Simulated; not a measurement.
# Ru2HoSi2, PBE +U: a self-consistent calculation at fixed positions

Program: an electronic-structure code (development build), plane waves with its own PAW datasets. The cell is a known structure type with other elements put in, at an estimated volume. It was generated, and needn't be a real material.

## Input

Lengths are in Å, energies in eV and positions fractional. Keys for the starting density, mixing and convergence are left out.

```yaml
crystal:
  lattice:
    - [0.0, 4.08745324, 0.0]
    - [4.08745324, 0.0, 0.0]
    - [2.04372713, 2.04372713, -4.94428256]
  atoms:
    - { symbol: Ru, position: [0.75, 0.25, 0.5], spin: 2.0 }
    - { symbol: Ru, position: [0.25, 0.75, 0.5], spin: 2.0 }
    - { symbol: Ho, position: [0.0, 0.0, 0.0], spin: 4.0 }
    - { symbol: Si, position: [0.39, 0.39, 0.22], spin: 0.0 }
    - { symbol: Si, position: [0.61, 0.61, 0.78], spin: 0.0 }
kpoints:
  mp_grid: { grid: [5, 5, 4], shift: [0.5, 0.5, 0.5] }
magnetization:
  spin_polarized: true
scf:
  occupations: { method: methfessel_paxton, width: 0.0436 }
hamiltonian:
  pseudopotentials: { kind: paw }
  xc: pbe
  hubbard:
    projectors: all-electron-ortho-atomic
    sites: [{ species: Ho, l: f, u_eff: 6.55 }]
basis:
  ecutwfc: 420
```

## Result

- Free energy: -24351.3690 eV per cell, -4870.2738 eV per atom (its zero depends on the PAW datasets)
- Energy extrapolated to zero smearing: -24351.3690 eV per cell
- Valence electrons: 61
- k-points at the start of the run: 50 (the crystal's symmetry wasn't imposed)
- Spin: collinear
- Total spin moment of the cell: about 4.1 μB

Electrons near each atom are the smooth valence density's integral over a sphere (radii in Å: Ru 1.40, Ho 1.40, Si 1.40). The spheres may overlap, only waves up to 11 Å⁻¹ are summed, and the values aren't ionic charges. The spin moments are the program's own, from other spheres that don't overlap.

| Atom | Electrons | Spin moment, μB |
|---|---|---|
| Ru 1 | 15.31 | 0.00 |
| Ru 2 | 15.31 | 0.00 |
| Ho 3 | 18.76 | 4.05 |
| Si 4 | 3.97 | 0.00 |
| Si 5 | 3.97 | 0.00 |

Eigenvalues of the Hubbard occupation matrices (spin up; spin down):

- Ho 3 4f: 1.00 1.00 1.00 1.00 1.00 1.00 1.00; 0.01 0.01 0.01 0.01 1.00 1.00 1.00

Long-wave Fourier components of the smooth valence density, as its integral over the cell times exp(-iG·r), in electrons:

| h k l | d, Å | Re | Im |
|---|---|---|---|
| 0 0 1 | 4.944 | -8.15 | 0.00 |
| 0 1 1 | 3.777 | 12.6 | 0.00 |
| 1 0 1 | 3.777 | 12.6 | 0.00 |
| 0 1 0 | 3.777 | 12.6 | 0.00 |
| 1 0 0 | 3.777 | 12.6 | 0.00 |
| 1 -1 0 | 2.890 | -3.68 | 0.00 |
| 1 1 1 | 2.890 | -3.68 | 0.00 |
| 0 1 2 | 2.566 | 12.4 | 0.00 |
| 1 0 2 | 2.566 | 12.4 | 0.00 |
| 0 1 -1 | 2.566 | 12.4 | 0.00 |
| 1 0 -1 | 2.566 | 12.4 | 0.00 |
| 1 1 2 | 2.495 | 27.6 | 0.00 |
| 1 -1 1 | 2.495 | 27.6 | 0.00 |
| 1 -1 -1 | 2.495 | 27.6 | 0.00 |

This state isn't known to be the ground state. An open f shell has many self-consistent states, and a run often ends in a higher one.
